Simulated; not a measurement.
# Ni2Na2F6, PBE: a self-consistent calculation at fixed positions

Program: an electronic-structure code (development build), plane waves with its own PAW datasets. The cell is strained, with displaced atoms. It was generated, and needn't be a real material.

## Input

Lengths are in Å, energies in eV and positions fractional. Keys for the starting density, mixing and convergence are left out.

```yaml
crystal:
  lattice:
    - [3.020775, 0.007312, -0.001916]
    - [1.498254, -4.993959, -0.035971]
    - [0.004677, -0.0515, -7.341824]
  atoms:
    - { symbol: Ni, position: [0.018041, 0.992152, 0.00507] }
    - { symbol: Ni, position: [0.984057, 0.022854, 0.49743] }
    - { symbol: Na, position: [0.289519, 0.500025, 0.714911] }
    - { symbol: Na, position: [0.77177, 0.511296, 0.250841] }
    - { symbol: F, position: [0.868218, 0.142161, 0.731442] }
    - { symbol: F, position: [0.061126, 0.878409, 0.267257] }
    - { symbol: F, position: [0.718314, 0.724294, 0.947243] }
    - { symbol: F, position: [0.331382, 0.27377, 0.470347] }
    - { symbol: F, position: [0.327896, 0.240227, 0.077697] }
    - { symbol: F, position: [0.58571, 0.785073, 0.551345] }
kpoints:
  mp_grid: { grid: [6, 4, 3], shift: [0.5, 0.0, 0.5] }
magnetization:
  spin_polarized: false
scf:
  occupations: { method: fermi_dirac }
  lower_state_search: "off"
hamiltonian:
  pseudopotentials: { kind: paw }
  xc: pbe
basis:
  ecutwfc: 420
```

## Result

- Free energy: -19504.5286 eV per cell, -1950.4529 eV per atom (its zero depends on the PAW datasets)
- Energy extrapolated to zero smearing: -19504.3693 eV per cell
- Valence electrons: 96
- k-points at the start of the run: 36
- Spin: not polarised

Electrons near each atom are the smooth valence density's integral over a sphere (radii in Å: Ni 1.38, Na 1.40, F 0.96). The spheres may overlap, only waves up to 11 Å⁻¹ are summed, and the values aren't ionic charges.

| Atom | Electrons |
|---|---|
| Ni 1 | 17.73 |
| Ni 2 | 18.47 |
| Na 3 | 8.47 |
| Na 4 | 8.33 |
| F 5 | 6.74 |
| F 6 | 6.74 |
| F 7 | 6.70 |
| F 8 | 6.75 |
| F 9 | 6.71 |
| F 10 | 6.74 |

Long-wave Fourier components of the smooth valence density, as the integral over the cell of the density times exp(-iG·r), in electrons:

| h k l | d, Å | Re | Im |
|---|---|---|---|
| 0 0 1 | 7.341 | -4.04 | -1.08 |
| 0 1 0 | 4.997 | 24.6 | -1.67 |
| 0 1 1 | 4.158 | 1.52 | 2.56 |
| 0 1 -1 | 4.104 | -1.73 | 4.66 |
| 0 0 2 | 3.671 | 22.3 | -6.24 |
| 0 1 2 | 2.978 | 27.4 | -0.28 |
| 0 1 -2 | 2.939 | 35.9 | -1.41 |
| 1 0 0 | 2.896 | 23.4 | 0.49 |
| 1 1 0 | 2.888 | 19.1 | -0.11 |
| 1 0 -1 | 2.696 | 1.82 | 5.48 |
| 1 1 1 | 2.692 | -9.47 | 1.71 |
| 1 0 1 | 2.691 | 4.17 | -3.40 |
| 1 1 -1 | 2.682 | 3.89 | -3.99 |
| 0 2 0 | 2.499 | 16.7 | -1.64 |

This state isn't known to be the ground state. Spin polarisation was switched off, and a magnetic state may lie much lower.
